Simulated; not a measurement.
# La2Se4V2O2, a composed functional: a self-consistent calculation at fixed positions

Program: an electronic-structure code (development build), plane waves with its own PAW datasets. The cell is strained, with displaced atoms. It was generated, and needn't be a real material.

## Input

Lengths are in Å, energies in eV and positions fractional. Keys for the starting density, mixing and convergence are left out.

```yaml
crystal:
  lattice:
    - [0.052716, 3.792034, 0.031005]
    - [5.737883, -1.816572, 0.01171]
    - [-0.011416, -0.066933, -8.432192]
  atoms:
    - { symbol: La, position: [0.221337, 0.441868, 0.815518] }
    - { symbol: La, position: [0.791594, 0.522388, 0.205784] }
    - { symbol: Se, position: [0.894684, 0.881906, 0.803366] }
    - { symbol: Se, position: [0.077035, 0.067051, 0.186948] }
    - { symbol: Se, position: [0.636068, 0.29165, 0.523999] }
    - { symbol: Se, position: [0.325992, 0.708099, 0.463214] }
    - { symbol: V, position: [0.502295, 0.986924, 0.026207] }
    - { symbol: V, position: [0.01237, 0.027949, 0.497916] }
    - { symbol: O, position: [0.654039, 0.324767, 0.933866] }
    - { symbol: O, position: [0.369557, 0.674716, 0.030361] }
kpoints:
  mp_grid: { grid: [5, 3, 2], shift: [0.5, 0.5, 0.5] }
magnetization:
  spin_polarized: false
scf:
  occupations: { method: fermi_dirac }
  lower_state_search: "off"
hamiltonian:
  pseudopotentials: { kind: paw }
  xc: { exchange: pbe, correlation: pbe }
basis:
  ecutwfc: 420
```

## Result

- Free energy: -41347.7310 eV per cell, -4134.7731 eV per atom (its zero depends on the PAW datasets)
- Energy extrapolated to zero smearing: -41347.5331 eV per cell
- Valence electrons: 124
- k-points at the start of the run: 15
- Spin: not polarised

Electrons near each atom are the smooth valence density's integral over a sphere (radii in Å: La 1.40, Se 1.40, V 1.40, O 0.95). The spheres may overlap, only waves up to 11 Å⁻¹ are summed, and the values aren't ionic charges.

| Atom | Electrons |
|---|---|
| La 1 | 8.42 |
| La 2 | 8.24 |
| Se 3 | 15.10 |
| Se 4 | 15.33 |
| Se 5 | 15.22 |
| Se 6 | 15.12 |
| V 7 | 12.81 |
| V 8 | 12.11 |
| O 9 | 5.74 |
| O 10 | 5.77 |

Long-wave Fourier components of the smooth valence density, as its integral over the cell times exp(-iG·r), in electrons:

| h k l | d, Å | Re | Im |
|---|---|---|---|
| 0 0 1 | 8.431 | -1.72 | -2.11 |
| 0 1 0 | 5.763 | 17.9 | 1.03 |
| 0 1 -1 | 4.770 | 8.31 | 6.76 |
| 0 1 1 | 4.745 | 3.20 | -0.10 |
| 0 0 2 | 4.216 | 23.1 | 1.11 |
| 1 0 0 | 3.631 | 2.89 | -0.05 |
| 1 -1 0 | 3.572 | 4.69 | -1.53 |
| 0 1 -2 | 3.412 | 11.2 | 4.32 |
| 0 1 2 | 3.393 | -9.15 | -9.83 |
| 1 0 -1 | 3.356 | 6.03 | 2.32 |
| 1 0 1 | 3.314 | -11.9 | 1.81 |
| 1 -1 -1 | 3.304 | 4.60 | -0.95 |
| 1 -1 1 | 3.273 | -0.49 | 5.66 |
| 0 2 0 | 2.881 | 6.42 | 2.58 |

This state isn't known to be the ground state.
